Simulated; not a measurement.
# Ba2MnTeO6, r2SCAN: a self-consistent calculation at fixed positions

Program: an electronic-structure code (development build), plane waves with its own PAW datasets. The cell matches entry 4003662 of the Crystallography Open Database, at 1.035 times its volume per atom.

## Input

Lengths are in Å, energies in eV and positions fractional. Keys for the starting density, mixing and convergence are left out.

```yaml
crystal:
  lattice:
    - [0.0, 4.152813, 4.152813]
    - [4.152813, 0.0, 4.152813]
    - [4.152813, 4.152813, 0.0]
  atoms:
    - { symbol: Ba, position: [0.25, 0.25, 0.25] }
    - { symbol: Ba, position: [0.75, 0.75, 0.75] }
    - { symbol: Mn, position: [0.0, 0.0, 0.0] }
    - { symbol: Te, position: [0.5, 0.5, 0.5] }
    - { symbol: O, position: [0.73535, 0.26465, 0.26465] }
    - { symbol: O, position: [0.26465, 0.73535, 0.26465] }
    - { symbol: O, position: [0.26465, 0.73535, 0.73535] }
    - { symbol: O, position: [0.73535, 0.26465, 0.73535] }
    - { symbol: O, position: [0.26465, 0.26465, 0.73535] }
    - { symbol: O, position: [0.73535, 0.73535, 0.26465] }
kpoints:
  mp_grid: { grid: [4, 4, 4], shift: [0.0, 0.0, 0.0] }
magnetization:
  spin_polarized: false
scf:
  occupations: { method: fermi_dirac }
  lower_state_search: "off"
hamiltonian:
  pseudopotentials: { kind: paw }
  xc: r2scan
basis:
  ecutwfc: 500
```

## Result

- Free energy: -26242.7919 eV per cell, -2624.2792 eV per atom (its zero depends on the PAW datasets)
- Energy extrapolated to zero smearing: -26242.6632 eV per cell
- Valence electrons: 87
- k-points at the start of the run: 8
- Spin: not polarised

Electrons near each atom are the smooth valence density's integral over a sphere (radii in Å: Ba 1.40, Mn 1.40, Te 1.40, O 0.95). The spheres may overlap, only waves up to 11 Å⁻¹ are summed, and the values aren't ionic charges.

| Atom | Electrons |
|---|---|
| Ba 1 | 7.36 |
| Ba 2 | 7.36 |
| Mn 3 | 14.13 |
| Te 4 | 15.07 |
| O 5 | 5.73 |
| O 6 | 5.73 |
| O 7 | 5.73 |
| O 8 | 5.73 |
| O 9 | 5.73 |
| O 10 | 5.73 |

Long-wave Fourier components of the smooth valence density, as its integral over the cell times exp(-iG·r), in electrons:

| h k l | d, Å | Re | Im |
|---|---|---|---|
| 0 0 1 | 4.795 | -2.62 | 0.00 |
| 0 1 0 | 4.795 | -2.62 | 0.00 |
| 1 0 0 | 4.795 | -2.62 | 0.00 |
| 1 1 1 | 4.795 | -2.62 | 0.00 |
| 0 1 1 | 4.153 | 23.2 | 0.00 |
| 1 0 1 | 4.153 | 23.2 | 0.00 |
| 1 1 0 | 4.153 | 23.2 | 0.00 |
| 0 1 -1 | 2.937 | 17.0 | 0.00 |
| 1 0 -1 | 2.937 | 17.0 | 0.00 |
| 1 1 2 | 2.937 | 17.0 | 0.00 |
| 1 2 1 | 2.937 | 17.0 | 0.00 |
| 1 -1 0 | 2.937 | 17.0 | 0.00 |
| 2 1 1 | 2.937 | 17.0 | 0.00 |
| 0 1 2 | 2.504 | 2.16 | 0.00 |

This state isn't known to be the ground state.
